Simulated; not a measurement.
# RuNiBr6, LDA with spin-orbit coupling: a self-consistent calculation at fixed positions

Program: an electronic-structure code (development build), plane waves with its own PAW datasets. The cell is a crystal's, with a point defect. It was generated, and needn't be a real material.

## Input

Lengths are in Å, energies in eV and positions fractional. Keys for the starting density, mixing and convergence are left out.

```yaml
crystal:
  lattice:
    - [6.608001, -0.041591, -0.029225]
    - [-3.340019, 5.534686, 0.071027]
    - [-0.026393, 0.058831, 5.913015]
  atoms:
    - { symbol: Ru, position: [0.033563, 0.022662, 0.993315] }
    - { symbol: Ni, position: [0.982705, 0.007081, 0.449812] }
    - { symbol: Br, position: [0.314228, 0.287437, 0.273695] }
    - { symbol: Br, position: [0.00106, 0.287659, 0.778759] }
    - { symbol: Br, position: [0.621715, 0.940191, 0.272955] }
    - { symbol: Br, position: [0.679379, 0.695004, 0.778882] }
    - { symbol: Br, position: [0.009981, 0.682044, 0.281769] }
    - { symbol: Br, position: [0.344953, 0.002414, 0.756367] }
kpoints:
  mp_grid: { grid: [3, 3, 3], shift: [0.0, 0.0, 0.0] }
magnetization:
  noncollinear: true
  spin_orbit: true
scf:
  occupations: { method: fermi_dirac, width: 0.0789 }
hamiltonian:
  pseudopotentials: { kind: paw_fr }
  xc: lda
basis:
  ecutwfc: 420
```

## Result

- Free energy: -27698.9484 eV per cell, -3462.3685 eV per atom (its zero depends on the PAW datasets)
- Energy extrapolated to zero smearing: -27698.8520 eV per cell
- Valence electrons: 76
- k-points at the start of the run: 14
- Spin: spinor wavefunctions, with every site's spin moment under 0.01 μB

Electrons near each atom are the smooth valence density's integral over a sphere (radii in Å: Ru 1.40, Ni 1.38, Br 1.40). The spheres may overlap, only waves up to 11 Å⁻¹ are summed, and the values aren't ionic charges.

| Atom | Electrons |
|---|---|
| Ru 1 | 15.16 |
| Ni 2 | 17.60 |
| Br 3 | 6.14 |
| Br 4 | 6.20 |
| Br 5 | 5.94 |
| Br 6 | 5.98 |
| Br 7 | 6.00 |
| Br 8 | 5.92 |

Long-wave Fourier components of the smooth valence density, as its integral over the cell times exp(-iG·r), in electrons:

| h k l | d, Å | Re | Im |
|---|---|---|---|
| 0 0 1 | 5.912 | -2.41 | -4.52 |
| 1 -1 0 | 5.700 | 31.4 | 2.03 |
| 1 0 0 | 5.636 | 28.8 | -2.19 |
| 0 1 0 | 5.513 | 33.4 | -1.15 |
| 1 -1 -1 | 4.140 | -1.18 | 1.63 |
| 1 0 1 | 4.085 | -3.41 | -7.02 |
| 1 0 -1 | 4.074 | -1.82 | 0.45 |
| 0 1 1 | 4.073 | -1.77 | -5.04 |
| 1 -1 1 | 4.067 | -2.59 | -5.67 |
| 0 1 -1 | 3.992 | -4.35 | 2.14 |
| 2 -1 0 | 3.304 | 15.4 | 1.13 |
| 1 -2 0 | 3.229 | 16.2 | 5.22 |
| 1 1 0 | 3.195 | 12.1 | -4.44 |
| 0 0 2 | 2.956 | 4.60 | 13.6 |

A later search on this cell and these settings reached a lower state, so the state above isn't the ground state.
